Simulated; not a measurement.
# Np2O4, PBEsol +U: a self-consistent calculation at fixed positions

Program: an electronic-structure code (development build), plane waves with its own PAW datasets. The cell is a known structure type with other elements put in, at an estimated volume. It was generated, and needn't be a real material.

## Input

Lengths are in Å, energies in eV and positions fractional. Keys for the starting density, mixing and convergence are left out.

```yaml
crystal:
  lattice:
    - [2.71676297, 2.71676297, 0.0]
    - [-2.71676297, 2.71676297, 0.0]
    - [0.0, 0.0, 5.43352594]
  symmetry: { detect: false, time_reversal: true }
  atoms:
    - { symbol: Np, position: [0.0, 0.0, 0.0], spin: 3.0 }
    - { symbol: Np, position: [0.5, 0.5, 0.5], spin: 3.0 }
    - { symbol: O, position: [0.5, 0.0, 0.25] }
    - { symbol: O, position: [0.0, 0.5, 0.75] }
    - { symbol: O, position: [0.5, 0.0, 0.75] }
    - { symbol: O, position: [0.0, 0.5, 0.25] }
kpoints:
  mp_grid: { grid: [5, 5, 4], shift: [0.5, 0.5, 0.5] }
magnetization:
  spin_polarized: true
scf:
  occupations: { method: fermi_dirac }
hamiltonian:
  pseudopotentials: { kind: paw }
  xc: pbesol
  hubbard:
    projectors: all-electron-ortho-atomic
    sites: [{ species: Np, l: f, u_eff: 5.81 }]
basis:
  ecutwfc: 420
```

## Result

- Free energy: -31000.1900 eV per cell, -5166.6983 eV per atom (its zero depends on the PAW datasets)
- Energy extrapolated to zero smearing: -31000.1900 eV per cell
- Valence electrons: 54
- k-points at the start of the run: 50
- Spin: collinear
- Total spin moment of the cell: about 6.0 μB

Electrons near each atom are the smooth valence density's integral over a sphere (radii in Å: Np 1.40, O 0.95). The spheres may overlap, only waves up to 11 Å⁻¹ are summed, and the values aren't ionic charges. The spin moments are the program's own, from other spheres that don't overlap.

| Atom | Electrons | Spin moment, μB |
|---|---|---|
| Np 1 | 12.01 | 2.70 |
| Np 2 | 12.01 | 2.70 |
| O 3 | 5.74 | -0.02 |
| O 4 | 5.74 | -0.02 |
| O 5 | 5.74 | -0.02 |
| O 6 | 5.74 | -0.02 |

Long-wave Fourier components of the smooth valence density, as the integral over the cell of the density times exp(-iG·r), in electrons:

| h k l | d, Å | Re | Im |
|---|---|---|---|
| 0 1 1 | 3.137 | 13.8 | 0.00 |
| 0 1 -1 | 3.137 | 13.8 | 0.00 |
| 1 0 1 | 3.137 | 13.8 | 0.00 |
| 1 0 -1 | 3.137 | 13.8 | 0.00 |
| 0 0 2 | 2.717 | -5.91 | 0.00 |
| 1 1 0 | 2.717 | -5.91 | 0.00 |
| 1 -1 0 | 2.717 | -5.91 | 0.00 |
| 0 2 0 | 1.921 | 16.5 | 0.00 |
| 1 1 2 | 1.921 | 16.5 | 0.00 |
| 1 1 -2 | 1.921 | 16.5 | 0.00 |
| 1 -1 2 | 1.921 | 16.5 | 0.00 |
| 1 -1 -2 | 1.921 | 16.5 | 0.00 |
| 2 0 0 | 1.921 | 16.5 | 0.00 |
| 0 1 3 | 1.638 | 2.68 | 0.00 |

This state isn't known to be the ground state. An open f shell has many self-consistent states, and a run often ends in a higher one.
